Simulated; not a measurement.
# Li4La4O8, a composed functional: a self-consistent calculation at fixed positions

Program: an electronic-structure code (development build), plane waves with its own PAW datasets. The cell is a known structure type with other elements put in, then strained and with its atoms displaced. It was generated, and needn't be a real material.

## Input

Lengths are in Å, energies in eV and positions fractional. Keys for the starting density, mixing and convergence are left out.

```yaml
crystal:
  lattice:
    - [6.231945, 0.012498, 0.019737]
    - [0.01263, 6.275367, 0.173485]
    - [-3.028863, 0.146531, 5.470543]
  atoms:
    - { symbol: Li, position: [0.249557, 0.619812, 0.001426] }
    - { symbol: Li, position: [0.752379, 0.129411, 0.50711] }
    - { symbol: Li, position: [0.74651, 0.37222, 0.998802] }
    - { symbol: Li, position: [0.248802, 0.882335, 0.507917] }
    - { symbol: La, position: [0.244436, 0.123972, 0.989629] }
    - { symbol: La, position: [0.745401, 0.620428, 0.501455] }
    - { symbol: La, position: [0.7468, 0.878243, 0.997974] }
    - { symbol: La, position: [0.25044, 0.375344, 0.498132] }
    - { symbol: O, position: [0.996647, 0.151406, 0.194581] }
    - { symbol: O, position: [0.005633, 0.652403, 0.302266] }
    - { symbol: O, position: [0.001915, 0.853533, 0.802873] }
    - { symbol: O, position: [0.001739, 0.355027, 0.696004] }
    - { symbol: O, position: [0.451291, 0.093079, 0.744901] }
    - { symbol: O, position: [0.544723, 0.601791, 0.742466] }
    - { symbol: O, position: [0.549757, 0.899859, 0.25834] }
    - { symbol: O, position: [0.456473, 0.398777, 0.251266] }
kpoints:
  mp_grid: { grid: [4, 3, 4], shift: [0.5, 0.0, 0.0] }
magnetization:
  spin_polarized: false
scf:
  occupations: { method: fermi_dirac }
  lower_state_search: "off"
hamiltonian:
  pseudopotentials: { kind: paw }
  xc: { exchange: b88, correlation: pbe }
basis:
  ecutwfc: 420
```

## Result

- Free energy: -30488.4479 eV per cell, -1905.5280 eV per atom (its zero depends on the PAW datasets)
- Energy extrapolated to zero smearing: -30488.4479 eV per cell
- Valence electrons: 104
- k-points at the start of the run: 24
- Spin: not polarised

Electrons near each atom are the smooth valence density's integral over a sphere (radii in Å: Li 1.40, La 1.40, O 0.95). The spheres may overlap, only waves up to 11 Å⁻¹ are summed, and the values aren't ionic charges.

| Atom | Electrons |
|---|---|
| Li 1 | 3.03 |
| Li 2 | 2.88 |
| Li 3 | 3.04 |
| Li 4 | 2.96 |
| La 5 | 8.61 |
| La 6 | 8.65 |
| La 7 | 8.62 |
| La 8 | 8.62 |
| O 9 | 5.72 |
| O 10 | 5.75 |
| O 11 | 5.72 |
| O 12 | 5.79 |
| O 13 | 5.78 |
| O 14 | 5.72 |
| O 15 | 5.75 |
| O 16 | 5.72 |

Long-wave Fourier components of the smooth valence density, as its integral over the cell times exp(-iG·r), in electrons:

| h k l | d, Å | Re | Im |
|---|---|---|---|
| 0 1 0 | 6.268 | 0.17 | -0.15 |
| 0 0 1 | 5.474 | -0.75 | 0.77 |
| 1 0 0 | 5.460 | 0.88 | -0.13 |
| 1 0 -1 | 5.372 | 0.50 | -0.01 |
| 0 1 1 | 4.241 | 16.2 | 0.42 |
| 1 1 0 | 4.180 | -14.8 | -0.43 |
| 1 -1 -1 | 4.129 | -1.18 | 0.16 |
| 1 -1 0 | 4.056 | 14.7 | 0.50 |
| 1 1 -1 | 4.030 | -1.53 | 0.91 |
| 0 1 -1 | 4.014 | 15.6 | -0.82 |
| 1 0 1 | 3.175 | 1.30 | 0.04 |
| 0 2 0 | 3.134 | 1.11 | 0.36 |
| 1 0 -2 | 3.123 | 2.66 | 0.14 |
| 2 0 -1 | 3.115 | -0.07 | 0.44 |

This state isn't known to be the ground state.
